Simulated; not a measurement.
# Co2Ag2S2, PBE: a self-consistent calculation at fixed positions

Program: an electronic-structure code (development build), plane waves with its own PAW datasets. The cell is a known structure type with other elements put in, at an estimated volume. It was generated, and needn't be a real material.

## Input

Lengths are in Å, energies in eV and positions fractional. Keys for the starting density, mixing and convergence are left out.

```yaml
crystal:
  lattice:
    - [4.647941, 0.0, 0.0]
    - [0.0, 5.581725, 0.0]
    - [0.0, 0.0, 3.441365]
  atoms:
    - { symbol: Co, position: [0.2806, 0.0, 0.0] }
    - { symbol: Co, position: [0.7194, 0.5, 0.5] }
    - { symbol: Ag, position: [0.0412, 0.374, 0.0] }
    - { symbol: Ag, position: [0.9588, 0.874, 0.5] }
    - { symbol: S, position: [0.454, 0.6337, 0.0] }
    - { symbol: S, position: [0.546, 0.1337, 0.5] }
kpoints:
  mp_grid: { grid: [4, 3, 5], shift: [0.0, 0.0, 0.0] }
magnetization:
  spin_polarized: false
scf:
  occupations: { method: fermi_dirac }
  lower_state_search: "off"
hamiltonian:
  pseudopotentials: { kind: paw }
  xc: pbe
basis:
  ecutwfc: 420
```

## Result

- Free energy: -27235.1907 eV per cell, -4539.1984 eV per atom (its zero depends on the PAW datasets)
- Energy extrapolated to zero smearing: -27235.1057 eV per cell
- Valence electrons: 84
- k-points at the start of the run: 18
- Spin: not polarised

Electrons near each atom are the smooth valence density's integral over a sphere (radii in Å: Co 1.39, Ag 1.40, S 1.32). The spheres may overlap, only waves up to 11 Å⁻¹ are summed, and the values aren't ionic charges.

| Atom | Electrons |
|---|---|
| Co 1 | 17.26 |
| Co 2 | 17.26 |
| Ag 3 | 18.33 |
| Ag 4 | 18.33 |
| S 5 | 5.52 |
| S 6 | 5.52 |

Long-wave Fourier components of the smooth valence density, as its integral over the cell times exp(-iG·r), in electrons:

| h k l | d, Å | Re | Im |
|---|---|---|---|
| 1 0 0 | 4.648 | 16.7 | 0.00 |
| 1 1 0 | 3.572 | -3.69 | -20.5 |
| 1 -1 0 | 3.572 | 3.69 | -20.5 |
| 0 1 1 | 2.929 | 4.24 | -14.0 |
| 0 1 -1 | 2.929 | 4.24 | -14.0 |
| 0 2 0 | 2.791 | 23.5 | 19.3 |
| 1 0 1 | 2.766 | 0.00 | -31.0 |
| 1 0 -1 | 2.766 | 0.00 | -31.0 |
| 1 1 1 | 2.478 | -16.7 | -17.2 |
| 1 1 -1 | 2.478 | -16.7 | -17.2 |
| 1 -1 1 | 2.478 | -16.7 | 17.2 |
| 1 -1 -1 | 2.478 | -16.7 | 17.2 |
| 1 2 0 | 2.393 | -4.18 | 22.9 |
| 1 -2 0 | 2.393 | -4.18 | -22.9 |

This state isn't known to be the ground state.
